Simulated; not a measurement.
# Ga10Ca4, LDA: a self-consistent calculation at fixed positions

Program: an electronic-structure code (development build), plane waves with its own PAW datasets. The cell is a known structure type with other elements put in, at an estimated volume. It was generated, and needn't be a real material.

## Input

Lengths are in Å, energies in eV and positions fractional. Keys for the starting density, mixing and convergence are left out.

```yaml
crystal:
  lattice:
    - [9.35547, 0.0, 0.0]
    - [0.0, 9.35547, 0.0]
    - [0.0, 0.0, 2.861238]
  atoms:
    - { symbol: Ga, position: [0.5, 0.0, 0.0] }
    - { symbol: Ga, position: [0.0, 0.5, 0.0] }
    - { symbol: Ga, position: [0.2046, 0.0635, 0.0] }
    - { symbol: Ga, position: [0.9365, 0.2046, 0.0] }
    - { symbol: Ga, position: [0.7954, 0.9365, 0.0] }
    - { symbol: Ga, position: [0.0635, 0.7954, 0.0] }
    - { symbol: Ga, position: [0.7046, 0.4365, 0.0] }
    - { symbol: Ga, position: [0.4365, 0.2954, 0.0] }
    - { symbol: Ga, position: [0.2954, 0.5635, 0.0] }
    - { symbol: Ga, position: [0.5635, 0.7046, 0.0] }
    - { symbol: Ca, position: [0.6782, 0.1782, 0.5] }
    - { symbol: Ca, position: [0.8218, 0.6782, 0.5] }
    - { symbol: Ca, position: [0.3218, 0.8218, 0.5] }
    - { symbol: Ca, position: [0.1782, 0.3218, 0.5] }
kpoints:
  mp_grid: { grid: [2, 2, 6], shift: [0.5, 0.5, 0.5] }
magnetization:
  spin_polarized: false
scf:
  occupations: { method: methfessel_paxton, width: 0.2662 }
  lower_state_search: "off"
hamiltonian:
  pseudopotentials: { kind: paw }
  xc: lda
basis:
  ecutwfc: 420
```

## Result

- Free energy: -44161.3439 eV per cell, -3154.3817 eV per atom (its zero depends on the PAW datasets)
- Energy extrapolated to zero smearing: -44161.3395 eV per cell
- Valence electrons: 170
- k-points at the start of the run: 3
- Spin: not polarised

Electrons near each atom are the smooth valence density's integral over a sphere (radii in Å: Ga 1.40, Ca 1.40). The spheres may overlap, only waves up to 11 Å⁻¹ are summed, and the values aren't ionic charges.

| Atom | Electrons |
|---|---|
| Ga 1 | 12.10 |
| Ga 2 | 12.10 |
| Ga 3 | 12.00 |
| Ga 4 | 12.00 |
| Ga 5 | 12.00 |
| Ga 6 | 12.00 |
| Ga 7 | 12.00 |
| Ga 8 | 12.00 |
| Ga 9 | 12.00 |
| Ga 10 | 12.00 |
| Ca 11 | 8.92 |
| Ca 12 | 8.92 |
| Ca 13 | 8.92 |
| Ca 14 | 8.92 |

Long-wave Fourier components of the smooth valence density, as its integral over the cell times exp(-iG·r), in electrons:

| h k l | d, Å | Re | Im |
|---|---|---|---|
| 1 1 0 | 6.615 | -5.69 | 0.00 |
| 1 -1 0 | 6.615 | -5.69 | 0.00 |
| 0 2 0 | 4.678 | -3.20 | 0.00 |
| 2 0 0 | 4.678 | -3.20 | 0.00 |
| 1 2 0 | 4.184 | 0.11 | 0.00 |
| 1 -2 0 | 4.184 | -0.11 | 0.00 |
| 2 1 0 | 4.184 | -0.11 | 0.00 |
| 2 -1 0 | 4.184 | 0.11 | 0.00 |
| 2 2 0 | 3.308 | -16.5 | 0.00 |
| 2 -2 0 | 3.308 | -16.5 | 0.00 |
| 1 3 0 | 2.958 | -30.1 | 0.00 |
| 1 -3 0 | 2.958 | -30.1 | 0.00 |
| 3 1 0 | 2.958 | -30.1 | 0.00 |
| 3 -1 0 | 2.958 | -30.1 | 0.00 |

This state isn't known to be the ground state.
